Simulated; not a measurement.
# Ru4B4Ce2, PBE: a self-consistent calculation at fixed positions

Program: an electronic-structure code (development build), plane waves with its own PAW datasets. The cell is a known structure type with other elements put in, then strained and with its atoms displaced. It was generated, and needn't be a real material.

## Input

Lengths are in Å, energies in eV and positions fractional. Keys for the starting density, mixing and convergence are left out.

```yaml
crystal:
  lattice:
    - [-0.01967, 4.672532, 2.966315]
    - [0.06222, -4.784305, 3.140484]
    - [5.440338, 0.009415, -3.015773]
  atoms:
    - { symbol: Ru, position: [0.734079, 0.49748, 0.987633] }
    - { symbol: Ru, position: [0.988366, 0.749538, 0.499019] }
    - { symbol: Ru, position: [0.2588, 0.502757, 0.002077] }
    - { symbol: Ru, position: [0.996273, 0.240494, 0.476124] }
    - { symbol: B, position: [0.699919, 0.803519, 0.244052] }
    - { symbol: B, position: [0.051399, 0.450916, 0.244505] }
    - { symbol: B, position: [0.300092, 0.187214, 0.743185] }
    - { symbol: B, position: [0.951723, 0.561441, 0.742363] }
    - { symbol: Ce, position: [0.375094, 0.130503, 0.242888] }
    - { symbol: Ce, position: [0.614413, 0.877617, 0.748799] }
kpoints:
  mp_grid: { grid: [4, 4, 4], shift: [0.5, 0.5, 0.5] }
magnetization:
  spin_polarized: false
scf:
  occupations: { method: fermi_dirac }
  lower_state_search: "off"
hamiltonian:
  pseudopotentials: { kind: paw }
  xc: pbe
basis:
  ecutwfc: 420
```

## Result

- Free energy: -37294.0583 eV per cell, -3729.4058 eV per atom (its zero depends on the PAW datasets)
- Energy extrapolated to zero smearing: -37293.8582 eV per cell
- Valence electrons: 100
- k-points at the start of the run: 32
- Spin: not polarised

Electrons near each atom are the smooth valence density's integral over a sphere (radii in Å: Ru 1.40, B 1.15, Ce 1.40). The spheres may overlap, only waves up to 11 Å⁻¹ are summed, and the values aren't ionic charges.

| Atom | Electrons |
|---|---|
| Ru 1 | 15.49 |
| Ru 2 | 15.51 |
| Ru 3 | 15.47 |
| Ru 4 | 15.43 |
| B 5 | 3.04 |
| B 6 | 2.95 |
| B 7 | 2.94 |
| B 8 | 2.89 |
| Ce 9 | 9.26 |
| Ce 10 | 9.25 |

Long-wave Fourier components of the smooth valence density, as its integral over the cell times exp(-iG·r), in electrons:

| h k l | d, Å | Re | Im |
|---|---|---|---|
| 0 0 1 | 5.461 | 0.39 | -1.24 |
| 0 1 0 | 4.744 | -16.7 | -0.04 |
| 1 -1 0 | 4.726 | 2.53 | -0.16 |
| 0 1 -1 | 4.668 | -15.9 | 0.14 |
| 1 0 0 | 4.583 | 15.1 | 0.78 |
| 1 0 -1 | 4.575 | -18.8 | 0.94 |
| 1 -1 -1 | 3.603 | 4.91 | 0.75 |
| 1 -1 1 | 3.544 | -4.38 | -0.63 |
| 1 1 -1 | 3.052 | 1.71 | -0.02 |
| 0 1 1 | 3.014 | -26.1 | -0.66 |
| 0 1 -2 | 2.956 | -25.6 | 1.72 |
| 1 0 1 | 2.955 | -25.7 | -2.82 |
| 1 0 -2 | 2.949 | 23.9 | -2.00 |
| 1 -2 0 | 2.765 | -9.81 | 0.65 |

This state isn't known to be the ground state.
